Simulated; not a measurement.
# Ag2Sb2Ba2, HSE06: a self-consistent calculation at fixed positions

Program: an electronic-structure code (development build), plane waves with its own PAW datasets. The cell is strained, with displaced atoms. It was generated, and needn't be a real material.

## Input

Lengths are in Å, energies in eV and positions fractional. Keys for the starting density, mixing and convergence are left out.

```yaml
crystal:
  lattice:
    - [2.433565, 4.235649, -0.009895]
    - [-2.470615, 4.25704, 0.008907]
    - [-0.035672, -0.001081, 9.224364]
  atoms:
    - { symbol: Ag, position: [0.016599, 0.954759, 0.00702] }
    - { symbol: Ag, position: [0.978537, 0.020253, 0.48317] }
    - { symbol: Sb, position: [0.330738, 0.350526, 0.752423] }
    - { symbol: Sb, position: [0.647034, 0.666972, 0.2522] }
    - { symbol: Ba, position: [0.32656, 0.348069, 0.262003] }
    - { symbol: Ba, position: [0.650015, 0.661322, 0.741476] }
kpoints:
  mp_grid: { grid: [3, 3, 1], shift: [0, 0, 0] }
magnetization:
  spin_polarized: false
scf:
  occupations: { method: fermi_dirac, width: 0.0644 }
hamiltonian:
  pseudopotentials: { kind: paw }
  xc: hse06
basis:
  ecutwfc: 420
```

## Result

The hybrid ran on the mesh above. Its free energy and density were then corrected to a 4×4×2 mesh, by adding the change that a PBE run showed between the two meshes.

- Free energy: -40071.0361 eV per cell, -6678.5060 eV per atom (its zero depends on the PAW datasets)
- Valence electrons: 88
- k-points at the start of the run: 5
- Spin: not polarised

Electrons near each atom are the smooth valence density's integral over a sphere (radii in Å: Ag 1.40, Sb 1.40, Ba 1.40). The spheres may overlap, only waves up to 11 Å⁻¹ are summed, and the values aren't ionic charges.

| Atom | Electrons |
|---|---|
| Ag 1 | 17.85 |
| Ag 2 | 17.89 |
| Sb 3 | 13.31 |
| Sb 4 | 13.30 |
| Ba 5 | 7.60 |
| Ba 6 | 7.59 |

Long-wave Fourier components of the smooth valence density, as the integral over the cell of the density times exp(-iG·r), in electrons:

| h k l | d, Å | Re | Im |
|---|---|---|---|
| 0 0 1 | 9.224 | -1.03 | -2.70 |
| 0 0 2 | 4.612 | -4.52 | 2.89 |
| 0 1 0 | 4.263 | 11.6 | 3.21 |
| 1 1 0 | 4.246 | 16.7 | 2.54 |
| 1 0 0 | 4.231 | 12.4 | -0.82 |
| 0 1 1 | 3.879 | 9.55 | 2.90 |
| 0 1 -1 | 3.860 | -9.69 | 8.70 |
| 1 1 -1 | 3.858 | 10.5 | 4.81 |
| 1 1 1 | 3.857 | -10.3 | 0.62 |
| 1 0 -1 | 3.856 | -9.18 | -2.09 |
| 1 0 1 | 3.836 | 10.1 | -5.19 |
| 0 1 2 | 3.141 | 40.7 | 2.59 |
| 1 0 -2 | 3.128 | 39.0 | 0.08 |
| 1 1 -2 | 3.124 | 36.6 | 1.40 |

This state isn't known to be the ground state.
